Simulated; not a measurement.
# NiSnF6, r2SCAN +U: a self-consistent calculation at fixed positions

Program: an electronic-structure code (development build), plane waves with its own PAW datasets. The cell matches entry 1537436 of the Crystallography Open Database, at 0.987 times its volume per atom.

## Input

Lengths are in Å, energies in eV and positions fractional. Keys for the starting density, mixing and convergence are left out.

```yaml
crystal:
  lattice:
    - [2.56443062, 1.48057044, 4.56706578]
    - [-2.56443062, 1.48057044, 4.56706578]
    - [0.0, -2.96115083, 4.56706578]
  atoms:
    - { symbol: Ni, position: [0.5, 0.5, 0.5] }
    - { symbol: Sn, position: [0.0, 0.0, 0.0] }
    - { symbol: F, position: [0.421, 0.809, 0.019] }
    - { symbol: F, position: [0.019, 0.421, 0.809] }
    - { symbol: F, position: [0.809, 0.019, 0.421] }
    - { symbol: F, position: [0.579, 0.191, 0.981] }
    - { symbol: F, position: [0.981, 0.579, 0.191] }
    - { symbol: F, position: [0.191, 0.981, 0.579] }
kpoints:
  mp_grid: { grid: [4, 4, 4], shift: [0.0, 0.0, 0.0] }
magnetization:
  spin_polarized: true
scf:
  occupations: { method: fermi_dirac }
hamiltonian:
  pseudopotentials: { kind: paw }
  xc: r2scan
  hubbard:
    projectors: all-electron-ortho-atomic
    sites: [{ species: Ni, l: d, u_eff: 2.54 }]
basis:
  ecutwfc: 500
```

## Result

- Free energy: -16742.9469 eV per cell, -2092.8684 eV per atom (its zero depends on the PAW datasets)
- Energy extrapolated to zero smearing: -16742.9469 eV per cell
- Valence electrons: 74
- k-points at the start of the run: 14
- Spin: collinear
- Total spin moment of the cell: about 2.0 μB

Electrons near each atom are the smooth valence density's integral over a sphere (radii in Å: Ni 1.38, Sn 1.40, F 0.96). The spheres may overlap, only waves up to 11 Å⁻¹ are summed, and the values aren't ionic charges. The spin moments are the program's own, from other spheres that don't overlap.

| Atom | Electrons | Spin moment, μB |
|---|---|---|
| Ni 1 | 16.36 | 1.84 |
| Sn 2 | 13.00 | 0.00 |
| F 3 | 6.74 | 0.02 |
| F 4 | 6.74 | 0.02 |
| F 5 | 6.74 | 0.02 |
| F 6 | 6.74 | 0.02 |
| F 7 | 6.74 | 0.02 |
| F 8 | 6.74 | 0.02 |

Eigenvalues of the Hubbard occupation matrices (spin up; spin down):

- Ni 1 3d: 1.00 1.00 1.00 1.00 1.00; 0.06 0.06 1.00 1.00 1.00

Long-wave Fourier components of the smooth valence density, as its integral over the cell times exp(-iG·r), in electrons:

| h k l | d, Å | Re | Im |
|---|---|---|---|
| 1 1 1 | 4.567 | -4.69 | 0.00 |
| 0 1 0 | 4.225 | 0.97 | 0.00 |
| 0 0 1 | 4.225 | 0.97 | 0.00 |
| 1 0 0 | 4.225 | 0.97 | 0.00 |
| 0 1 1 | 3.727 | 19.6 | 0.00 |
| 1 0 1 | 3.727 | 19.6 | 0.00 |
| 1 1 0 | 3.727 | 19.6 | 0.00 |
| 1 2 1 | 2.712 | 23.6 | 0.00 |
| 1 1 2 | 2.712 | 23.6 | 0.00 |
| 2 1 1 | 2.712 | 23.6 | 0.00 |
| 0 1 -1 | 2.564 | 6.10 | 0.00 |
| 1 -1 0 | 2.564 | 6.10 | 0.00 |
| 1 0 -1 | 2.564 | 6.10 | 0.00 |
| 2 2 1 | 2.332 | -9.79 | 0.00 |

This state isn't known to be the ground state.
